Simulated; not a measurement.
# As4Pa2, r2SCAN: a self-consistent calculation at fixed positions

Program: an electronic-structure code (development build), plane waves with its own PAW datasets. The cell is a crystal's, with a point defect. It was generated, and needn't be a real material.

## Input

Lengths are in Å, energies in eV and positions fractional. Keys for the starting density, mixing and convergence are left out.

```yaml
crystal:
  lattice:
    - [4.092313, 0.101059, -0.041523]
    - [0.101059, 4.021411, -0.050616]
    - [-0.085045, -0.103668, 8.448132]
  atoms:
    - { symbol: As, position: [0.998913, 0.478461, 0.327906] }
    - { symbol: Pa, position: [0.462723, 0.998169, 0.6711] }
    - { symbol: As, position: [0.015306, 0.017224, 0.000304] }
    - { symbol: As, position: [0.499864, 0.505983, 0.994515] }
    - { symbol: As, position: [0.972518, 0.503004, 0.728326] }
    - { symbol: Pa, position: [0.520108, 0.976354, 0.269438] }
kpoints:
  mp_grid: { grid: [5, 5, 2], shift: [0.5, 0.0, 0.5] }
magnetization:
  spin_polarized: false
scf:
  occupations: { method: fermi_dirac }
  lower_state_search: "off"
hamiltonian:
  pseudopotentials: { kind: paw }
  xc: r2scan
basis:
  ecutwfc: 500
```

## Result

- Free energy: -46775.6621 eV per cell, -7795.9437 eV per atom (its zero depends on the PAW datasets)
- Energy extrapolated to zero smearing: -46775.5344 eV per cell
- Valence electrons: 86
- k-points at the start of the run: 25
- Spin: not polarised

Electrons near each atom are the smooth valence density's integral over a sphere (radii in Å: As 1.40, Pa 1.40). The spheres may overlap, only waves up to 11 Å⁻¹ are summed, and the values aren't ionic charges.

| Atom | Electrons |
|---|---|
| As 1 | 14.19 |
| Pa 2 | 9.63 |
| As 3 | 13.99 |
| As 4 | 14.00 |
| As 5 | 14.26 |
| Pa 6 | 9.71 |

Long-wave Fourier components of the smooth valence density, as its integral over the cell times exp(-iG·r), in electrons:

| h k l | d, Å | Re | Im |
|---|---|---|---|
| 0 0 1 | 8.445 | 12.9 | 0.69 |
| 0 0 2 | 4.223 | -5.72 | 3.07 |
| 1 0 0 | 4.088 | 9.51 | 0.23 |
| 0 1 0 | 4.017 | -9.62 | -1.06 |
| 1 0 -1 | 3.708 | -3.48 | -2.34 |
| 0 1 -1 | 3.662 | 3.75 | 2.16 |
| 1 0 1 | 3.652 | -3.04 | 0.68 |
| 0 1 1 | 3.594 | 2.37 | -2.61 |
| 1 0 -2 | 2.966 | -7.80 | -10.1 |
| 0 1 -2 | 2.946 | 7.33 | 8.07 |
| 1 1 0 | 2.939 | -8.84 | -6.52 |
| 1 0 2 | 2.909 | -9.02 | 4.77 |
| 0 1 2 | 2.876 | 9.49 | -9.42 |
| 0 0 3 | 2.815 | 38.3 | -3.59 |

This state isn't known to be the ground state.
